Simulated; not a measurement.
# Si2Rh2, PBE: a self-consistent calculation at fixed positions

Program: an electronic-structure code (development build), plane waves with its own PAW datasets. The cell is a known structure type with other elements put in, then strained and with its atoms displaced. It was generated, and needn't be a real material.

## Input

Lengths are in Å, energies in eV and positions fractional. Keys for the starting density, mixing and convergence are left out.

```yaml
crystal:
  lattice:
    - [4.003515, -0.031552, -0.026274]
    - [-0.031552, 4.005135, -0.13892]
    - [-0.021442, -0.113372, 3.309201]
  atoms:
    - { symbol: Si, position: [0.009835, 0.511813, 0.500783] }
    - { symbol: Si, position: [0.525786, 0.02821, 0.491157] }
    - { symbol: Rh, position: [0.902511, 0.997945, 0.979752] }
    - { symbol: Rh, position: [0.494156, 0.461886, 0.019502] }
kpoints:
  mp_grid: { grid: [5, 5, 5], shift: [0.5, 0.0, 0.5] }
magnetization:
  spin_polarized: false
scf:
  occupations: { method: fermi_dirac }
  lower_state_search: "off"
hamiltonian:
  pseudopotentials: { kind: paw }
  xc: pbe
basis:
  ecutwfc: 420
```

## Result

- Free energy: -14078.5332 eV per cell, -3519.6333 eV per atom (its zero depends on the PAW datasets)
- Energy extrapolated to zero smearing: -14078.4918 eV per cell
- Valence electrons: 42
- k-points at the start of the run: 63
- Spin: not polarised

Electrons near each atom are the smooth valence density's integral over a sphere (radii in Å: Si 1.40, Rh 1.40). The spheres may overlap, only waves up to 11 Å⁻¹ are summed, and the values aren't ionic charges.

| Atom | Electrons |
|---|---|
| Si 1 | 3.60 |
| Si 2 | 4.09 |
| Rh 3 | 16.82 |
| Rh 4 | 16.69 |

Long-wave Fourier components of the smooth valence density, as its integral over the cell times exp(-iG·r), in electrons:

| h k l | d, Å | Re | Im |
|---|---|---|---|
| 1 0 0 | 4.003 | -2.37 | 7.25 |
| 0 1 0 | 3.998 | 0.36 | -3.14 |
| 0 0 1 | 3.303 | 20.3 | 0.00 |
| 1 -1 0 | 2.852 | 16.7 | 3.75 |
| 1 1 0 | 2.806 | 16.3 | 9.24 |
| 0 1 -1 | 2.637 | 0.59 | -4.38 |
| 1 0 -1 | 2.565 | -0.95 | 2.71 |
| 1 0 1 | 2.530 | -2.37 | 6.91 |
| 0 1 1 | 2.464 | -0.03 | 0.26 |
| 1 1 -1 | 2.203 | 14.1 | 6.51 |
| 1 -1 1 | 2.202 | 13.3 | 2.65 |
| 1 -1 -1 | 2.118 | 13.8 | 2.70 |
| 1 1 1 | 2.079 | 12.2 | 5.83 |
| 2 0 0 | 2.001 | 8.88 | 6.72 |

This state isn't known to be the ground state.
